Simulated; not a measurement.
# Au7Y6, a composed functional: a self-consistent calculation at fixed positions

Program: an electronic-structure code (development build), plane waves with its own PAW datasets. The cell is a crystal's, with a point defect. It was generated, and needn't be a real material.

## Input

Lengths are in Å, energies in eV and positions fractional. Keys for the starting density, mixing and convergence are left out.

```yaml
crystal:
  lattice:
    - [6.670747, 3.77551, 1.837699]
    - [-6.800676, 3.880606, 2.070508]
    - [0.026051, -7.722909, 2.083763]
  atoms:
    - { symbol: Au, position: [0.41441, 0.75881, 0.914848] }
    - { symbol: Au, position: [0.7387, 0.896139, 0.421269] }
    - { symbol: Au, position: [0.569888, 0.230848, 0.072893] }
    - { symbol: Au, position: [0.051276, 0.538465, 0.227593] }
    - { symbol: Au, position: [0.25432, 0.094026, 0.562521] }
    - { symbol: Au, position: [0.020468, 0.017975, 0.025064] }
    - { symbol: Au, position: [0.512723, 0.506556, 0.494819] }
    - { symbol: "Y", position: [0.285241, 0.412828, 0.026366] }
    - { symbol: "Y", position: [0.029922, 0.284845, 0.41024] }
    - { symbol: "Y", position: [0.420967, 0.013354, 0.272185] }
    - { symbol: "Y", position: [0.77159, 0.648726, 0.980881] }
    - { symbol: "Y", position: [0.997492, 0.72489, 0.593379] }
    - { symbol: "Y", position: [0.564805, 0.956473, 0.698746] }
kpoints:
  mp_grid: { grid: [4, 4, 4], shift: [0.5, 0.5, 0.0] }
magnetization:
  spin_polarized: false
scf:
  occupations: { method: fermi_dirac }
  lower_state_search: "off"
hamiltonian:
  pseudopotentials: { kind: paw }
  xc: { exchange: r2scan, correlation: pbesol }
basis:
  ecutwfc: 500
```

## Result

- Free energy: -115450.9052 eV per cell, -8880.8389 eV per atom (its zero depends on the PAW datasets)
- Energy extrapolated to zero smearing: -115450.7683 eV per cell
- Valence electrons: 199
- k-points at the start of the run: 32
- Spin: not polarised

Electrons near each atom are the smooth valence density's integral over a sphere (radii in Å: Au 1.40, Y 1.40). The spheres may overlap, only waves up to 11 Å⁻¹ are summed, and the values aren't ionic charges.

| Atom | Electrons |
|---|---|
| Au 1 | 18.01 |
| Au 2 | 17.96 |
| Au 3 | 17.97 |
| Au 4 | 17.98 |
| Au 5 | 17.92 |
| Au 6 | 18.06 |
| Au 7 | 17.94 |
| Y 8 | 8.79 |
| Y 9 | 8.84 |
| Y 10 | 8.84 |
| Y 11 | 8.86 |
| Y 12 | 8.81 |
| Y 13 | 8.83 |

Long-wave Fourier components of the smooth valence density, as its integral over the cell times exp(-iG·r), in electrons:

| h k l | d, Å | Re | Im |
|---|---|---|---|
| 1 -1 0 | 6.732 | 13.7 | 1.01 |
| 0 1 -1 | 6.730 | 13.3 | -14.1 |
| 1 0 -1 | 6.637 | -6.53 | 14.2 |
| 0 1 0 | 5.373 | 14.5 | 7.71 |
| 0 0 1 | 5.366 | -0.02 | -20.1 |
| 1 0 0 | 5.229 | -14.0 | -9.31 |
| 1 -1 -1 | 4.245 | -18.3 | -10.7 |
| 1 -1 1 | 4.149 | -16.2 | 9.67 |
| 1 1 -1 | 4.110 | 2.06 | -7.37 |
| 1 -2 1 | 3.905 | 12.9 | -16.3 |
| 2 -1 -1 | 3.850 | 41.9 | -13.3 |
| 1 1 -2 | 3.849 | 13.7 | -8.06 |
| 1 -2 0 | 3.608 | 27.0 | 1.03 |
| 1 0 -2 | 3.574 | -0.42 | 9.39 |

This state isn't known to be the ground state.
